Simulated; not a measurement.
# B, PBE: a self-consistent calculation at fixed positions

Program: an electronic-structure code (development build), plane waves with its own PAW datasets. The system is an isolated atom, molecule or cluster in a periodic box.

## Input

Lengths are in Å, energies in eV and positions fractional. Keys for the starting density, mixing and convergence are left out.

```yaml
crystal:
  lattice:
    - [8.542849, 0.0, 0.0]
    - [0.0, 8.542849, 0.0]
    - [0.0, 0.0, 8.542849]
  atoms:
    - { symbol: B, position: [0.5, 0.5, 0.5], spin: 1.0 }
kpoints:
  mp_grid: { grid: [1, 1, 1], shift: [0.0, 0.0, 0.0] }
magnetization:
  spin_polarized: true
scf:
  occupations: { method: cold, width: 0.0276 }
hamiltonian:
  pseudopotentials: { kind: paw }
  xc: pbe
basis:
  ecutwfc: 420
```

## Result

- Free energy: -149.6641 eV per cell, -149.6641 eV per atom (its zero depends on the PAW datasets)
- Energy extrapolated to zero smearing: -149.6641 eV per cell
- Valence electrons: 3
- k-points at the start of the run: 1 (the crystal's symmetry wasn't imposed)
- Spin: collinear
- Total spin moment of the cell: about 1.0 μB

Electrons near each atom are the smooth valence density's integral over a sphere (radii in Å: B 1.15). The spheres may overlap, only waves up to 11 Å⁻¹ are summed, and the values aren't ionic charges. The spin moments are the program's own, from other spheres that don't overlap.

| Atom | Electrons | Spin moment, μB |
|---|---|---|
| B 1 | 1.89 | 1.00 |

Long-wave Fourier components of the smooth valence density, as its integral over the cell times exp(-iG·r), in electrons:

| h k l | d, Å | Re | Im |
|---|---|---|---|
| 0 0 1 | 8.543 | -2.64 | 0.00 |
| 0 1 0 | 8.543 | -2.64 | 0.00 |
| 1 0 0 | 8.543 | -2.63 | 0.00 |
| 0 1 1 | 6.041 | 2.24 | 0.00 |
| 0 1 -1 | 6.041 | 2.42 | 0.00 |
| 1 0 1 | 6.041 | 2.42 | 0.00 |
| 1 0 -1 | 6.041 | 2.23 | 0.00 |
| 1 1 0 | 6.041 | 2.42 | 0.00 |
| 1 -1 0 | 6.041 | 2.24 | 0.00 |
| 1 1 1 | 4.932 | -2.15 | 0.00 |
| 1 1 -1 | 4.932 | -2.14 | 0.00 |
| 1 -1 1 | 4.932 | -2.14 | 0.00 |
| 1 -1 -1 | 4.932 | -1.83 | 0.00 |
| 0 0 2 | 4.271 | 1.84 | 0.00 |

This state isn't known to be the ground state.
